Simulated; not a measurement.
# Ag3IS, a composed functional: a self-consistent calculation at fixed positions

Program: an electronic-structure code (development build), plane waves with its own PAW datasets. The cell is disordered. It was generated, and needn't be a real material.

## Input

Lengths are in Å, energies in eV and positions fractional. Keys for the starting density, mixing and convergence are left out.

```yaml
crystal:
  lattice:
    - [4.228848, -0.847464, -0.634979]
    - [-0.1397, 4.755235, 0.671222]
    - [-0.052708, 0.04599, 6.014095]
  atoms:
    - { symbol: Ag, position: [0.539255, 0.270221, 0.347897] }
    - { symbol: Ag, position: [0.965794, 0.853061, 0.487596] }
    - { symbol: Ag, position: [0.436586, 0.518597, 0.741943] }
    - { symbol: I, position: [0.03, 0.530316, 0.067862] }
    - { symbol: S, position: [0.741046, 0.07295, 0.816743] }
kpoints:
  mp_grid: { grid: [4, 4, 3], shift: [0.0, 0.0, 0.0] }
magnetization:
  spin_polarized: false
scf:
  occupations: { method: fermi_dirac, width: 0.0147 }
  lower_state_search: "off"
hamiltonian:
  pseudopotentials: { kind: paw }
  xc: { exchange: r2scan, correlation: pbe }
basis:
  ecutwfc: 500
```

## Result

- Free energy: -31242.6723 eV per cell, -6248.5345 eV per atom (its zero depends on the PAW datasets)
- Energy extrapolated to zero smearing: -31242.6719 eV per cell
- Valence electrons: 80
- k-points at the start of the run: 26
- Spin: not polarised

Electrons near each atom are the smooth valence density's integral over a sphere (radii in Å: Ag 1.40, I 1.40, S 1.32). The spheres may overlap, only waves up to 11 Å⁻¹ are summed, and the values aren't ionic charges.

| Atom | Electrons |
|---|---|
| Ag 1 | 17.91 |
| Ag 2 | 17.87 |
| Ag 3 | 17.96 |
| I 4 | 15.09 |
| S 5 | 5.17 |

Long-wave Fourier components of the smooth valence density, as its integral over the cell times exp(-iG·r), in electrons:

| h k l | d, Å | Re | Im |
|---|---|---|---|
| 0 0 1 | 5.902 | -12.2 | 0.25 |
| 0 1 0 | 4.632 | -17.3 | -0.58 |
| 1 0 0 | 4.198 | -1.69 | 2.63 |
| 0 1 1 | 3.866 | -26.7 | -7.59 |
| 1 0 -1 | 3.643 | 0.61 | 2.49 |
| 1 -1 0 | 3.527 | 8.08 | -13.2 |
| 0 1 -1 | 3.456 | -5.69 | 3.88 |
| 1 -1 -1 | 3.322 | 0.25 | 1.81 |
| 1 0 1 | 3.235 | 9.11 | -12.4 |
| 0 0 2 | 2.951 | 0.55 | 6.79 |
| 1 1 0 | 2.814 | 13.1 | 31.1 |
| 1 -1 1 | 2.799 | -35.9 | 28.9 |
| 0 1 2 | 2.629 | 22.9 | 22.0 |
| 1 0 -2 | 2.570 | 36.2 | 17.5 |

This state isn't known to be the ground state.
